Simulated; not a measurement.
# CrF3K, r2SCAN0: a self-consistent calculation at fixed positions

Program: an electronic-structure code (development build), plane waves with its own PAW datasets. The cell is a known structure type with other elements put in, at an estimated volume. It was generated, and needn't be a real material.

## Input

Lengths are in Å, energies in eV and positions fractional. Keys for the starting density, mixing and convergence are left out.

```yaml
crystal:
  lattice:
    - [4.100562, 0.0, 0.0]
    - [0.0, 4.100562, 0.0]
    - [0.0, 0.0, 4.100562]
  atoms:
    - { symbol: Cr, position: [0.5, 0.5, 0.5], spin: 3.0 }
    - { symbol: F, position: [0.5, 0.5, 0.0] }
    - { symbol: F, position: [0.0, 0.5, 0.5] }
    - { symbol: F, position: [0.5, 0.0, 0.5] }
    - { symbol: K, position: [0.0, 0.0, 0.0] }
kpoints:
  mp_grid: { grid: [5, 5, 5], shift: [0, 0, 0] }
magnetization:
  spin_polarized: true
scf:
  occupations: { method: fermi_dirac }
hamiltonian:
  pseudopotentials: { kind: paw }
  xc: r2scan0
basis:
  ecutwfc: 500
```

## Result

- Free energy: -7357.6941 eV per cell, -1471.5388 eV per atom (its zero depends on the PAW datasets)
- Energy extrapolated to zero smearing: -7357.6941 eV per cell
- Valence electrons: 44
- k-points at the start of the run: 10
- Spin: collinear
- Total spin moment of the cell: about 4.0 μB

Electrons near each atom are the smooth valence density's integral over a sphere (radii in Å: Cr 1.40, F 0.96, K 1.40). The spheres may overlap, only waves up to 11 Å⁻¹ are summed, and the values aren't ionic charges. The spin moments are the program's own, from other spheres that don't overlap.

| Atom | Electrons | Spin moment, μB |
|---|---|---|
| Cr 1 | 13.42 | 3.25 |
| F 2 | 6.79 | 0.01 |
| F 3 | 6.80 | 0.06 |
| F 4 | 6.80 | 0.06 |
| K 5 | 7.82 | 0.00 |

Long-wave Fourier components of the smooth valence density, as its integral over the cell times exp(-iG·r), in electrons:

| h k l | d, Å | Re | Im |
|---|---|---|---|
| 0 0 1 | 4.101 | -11.0 | 0.00 |
| 0 1 0 | 4.101 | -10.8 | 0.00 |
| 1 0 0 | 4.101 | -10.8 | 0.00 |
| 0 1 1 | 2.900 | 8.65 | 0.00 |
| 0 1 -1 | 2.900 | 8.65 | 0.00 |
| 1 0 1 | 2.900 | 8.65 | 0.00 |
| 1 0 -1 | 2.900 | 8.65 | 0.00 |
| 1 1 0 | 2.900 | 8.54 | 0.00 |
| 1 -1 0 | 2.900 | 8.54 | 0.00 |
| 1 1 1 | 2.368 | 10.1 | 0.00 |
| 1 1 -1 | 2.368 | 10.1 | 0.00 |
| 1 -1 1 | 2.368 | 10.1 | 0.00 |
| 1 -1 -1 | 2.368 | 10.1 | 0.00 |
| 0 0 2 | 2.050 | 22.6 | 0.00 |

This state isn't known to be the ground state. A hybrid can settle in a wrong state on a partly filled d or f shell, so these values are doubtful.
